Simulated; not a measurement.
# Ba2HgPtPd6, r2SCAN: a self-consistent calculation at fixed positions

Program: an electronic-structure code (development build), plane waves with its own PAW datasets. The cell is a known structure type with other elements put in, at an estimated volume. It was generated, and needn't be a real material.

## Input

Lengths are in Å, energies in eV and positions fractional. Keys for the starting density, mixing and convergence are left out.

```yaml
crystal:
  lattice:
    - [0.0, 4.473551, 4.473551]
    - [4.473551, 0.0, 4.473551]
    - [4.473551, 4.473551, 0.0]
  atoms:
    - { symbol: Ba, position: [0.25, 0.25, 0.25] }
    - { symbol: Ba, position: [0.75, 0.75, 0.75] }
    - { symbol: Hg, position: [0.5, 0.5, 0.5] }
    - { symbol: Pt, position: [0.0, 0.0, 0.0] }
    - { symbol: Pd, position: [0.752, 0.248, 0.248] }
    - { symbol: Pd, position: [0.248, 0.752, 0.248] }
    - { symbol: Pd, position: [0.248, 0.752, 0.752] }
    - { symbol: Pd, position: [0.752, 0.248, 0.752] }
    - { symbol: Pd, position: [0.248, 0.248, 0.752] }
    - { symbol: Pd, position: [0.752, 0.752, 0.248] }
kpoints:
  mp_grid: { grid: [4, 4, 4], shift: [0.0, 0.0, 0.0] }
magnetization:
  spin_polarized: false
scf:
  occupations: { method: fermi_dirac, width: 0.0892 }
  lower_state_search: "off"
hamiltonian:
  pseudopotentials: { kind: paw }
  xc: r2scan
basis:
  ecutwfc: 500
```

## Result

- Free energy: -80197.4375 eV per cell, -8019.7438 eV per atom (its zero depends on the PAW datasets)
- Energy extrapolated to zero smearing: -80197.3740 eV per cell
- Valence electrons: 166
- k-points at the start of the run: 8
- Spin: not polarised

Electrons near each atom are the smooth valence density's integral over a sphere (radii in Å: Ba 1.40, Hg 1.40, Pt 1.40, Pd 1.40). The spheres may overlap, only waves up to 11 Å⁻¹ are summed, and the values aren't ionic charges.

| Atom | Electrons |
|---|---|
| Ba 1 | 7.46 |
| Ba 2 | 7.46 |
| Hg 3 | 20.14 |
| Pt 4 | 18.60 |
| Pd 5 | 17.94 |
| Pd 6 | 17.94 |
| Pd 7 | 17.94 |
| Pd 8 | 17.94 |
| Pd 9 | 17.94 |
| Pd 10 | 17.94 |

Long-wave Fourier components of the smooth valence density, as its integral over the cell times exp(-iG·r), in electrons:

| h k l | d, Å | Re | Im |
|---|---|---|---|
| 0 0 1 | 5.166 | -0.63 | 0.00 |
| 0 1 0 | 5.166 | -0.63 | 0.00 |
| 1 0 0 | 5.166 | -0.63 | 0.00 |
| 1 1 1 | 5.166 | -0.63 | 0.00 |
| 0 1 1 | 4.474 | 47.7 | 0.00 |
| 1 0 1 | 4.474 | 47.7 | 0.00 |
| 1 1 0 | 4.474 | 47.7 | 0.00 |
| 0 1 -1 | 3.163 | 7.48 | 0.00 |
| 1 0 -1 | 3.163 | 7.48 | 0.00 |
| 1 1 2 | 3.163 | 7.48 | 0.00 |
| 1 2 1 | 3.163 | 7.48 | 0.00 |
| 1 -1 0 | 3.163 | 7.48 | 0.00 |
| 2 1 1 | 3.163 | 7.48 | 0.00 |
| 0 1 2 | 2.698 | -1.76 | 0.00 |

This state isn't known to be the ground state.
